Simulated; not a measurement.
# Ba2Ti2O6, r2SCAN: a self-consistent calculation at fixed positions

Program: an electronic-structure code (development build), plane waves with its own PAW datasets. The cell matches entry 9016084 of the Crystallography Open Database, at 1.032 times its volume per atom.

## Input

Lengths are in Å, energies in eV and positions fractional. Keys for the starting density, mixing and convergence are left out.

```yaml
crystal:
  lattice:
    - [-4.02658167, 2.8673009, 2.8761442]
    - [0.0, -2.8673009, 2.8761442]
    - [-4.02658167, -2.8673009, -2.8761442]
  atoms:
    - { symbol: Ba, position: [0.0, 0.0, 0.0] }
    - { symbol: Ba, position: [0.5, 0.0, 0.5] }
    - { symbol: Ti, position: [0.00395, 0.5079, 0.49605] }
    - { symbol: Ti, position: [0.50395, 0.5079, 0.99605] }
    - { symbol: O, position: [0.24605, 0.4921, 0.75395] }
    - { symbol: O, position: [0.74605, 0.4921, 0.25395] }
    - { symbol: O, position: [0.001255, 0.99371, 0.498745] }
    - { symbol: O, position: [0.501255, 0.99371, 0.998745] }
    - { symbol: O, position: [0.246855, 0.50251, 0.253145] }
    - { symbol: O, position: [0.746855, 0.50251, 0.753145] }
kpoints:
  mp_grid: { grid: [3, 5, 3], shift: [0.0, 0.5, 0.0] }
magnetization:
  spin_polarized: false
scf:
  occupations: { method: fermi_dirac }
hamiltonian:
  pseudopotentials: { kind: paw }
  xc: r2scan
basis:
  ecutwfc: 500
```

## Result

- Free energy: -20367.4838 eV per cell, -2036.7484 eV per atom (its zero depends on the PAW datasets)
- Energy extrapolated to zero smearing: -20367.4838 eV per cell
- Valence electrons: 80
- k-points at the start of the run: 16
- Spin: not polarised

Electrons near each atom are the smooth valence density's integral over a sphere (radii in Å: Ba 1.40, Ti 1.40, O 0.95). The spheres may overlap, only waves up to 11 Å⁻¹ are summed, and the values aren't ionic charges.

| Atom | Electrons |
|---|---|
| Ba 1 | 7.41 |
| Ba 2 | 7.41 |
| Ti 3 | 11.47 |
| Ti 4 | 11.47 |
| O 5 | 5.72 |
| O 6 | 5.72 |
| O 7 | 5.72 |
| O 8 | 5.72 |
| O 9 | 5.72 |
| O 10 | 5.72 |

Long-wave Fourier components of the smooth valence density, as its integral over the cell times exp(-iG·r), in electrons:

| h k l | d, Å | Re | Im |
|---|---|---|---|
| 0 1 0 | 4.061 | -17.0 | 0.94 |
| 1 0 -1 | 4.061 | -17.0 | 0.94 |
| 1 0 1 | 4.027 | -17.0 | 0.00 |
| 1 1 -1 | 2.876 | 11.1 | -0.96 |
| 1 -1 -1 | 2.867 | 11.2 | 0.00 |
| 0 0 2 | 2.859 | 11.1 | 1.63 |
| 1 1 1 | 2.859 | 11.1 | -1.63 |
| 1 -1 1 | 2.859 | 11.1 | 1.63 |
| 2 0 0 | 2.859 | 11.1 | -1.63 |
| 0 1 -2 | 2.340 | 14.5 | 2.26 |
| 2 1 0 | 2.340 | 14.5 | 2.26 |
| 0 1 2 | 2.336 | 14.4 | 0.00 |
| 2 -1 0 | 2.336 | 14.4 | 0.00 |
| 0 2 0 | 2.031 | 30.3 | -0.02 |

This state isn't known to be the ground state.
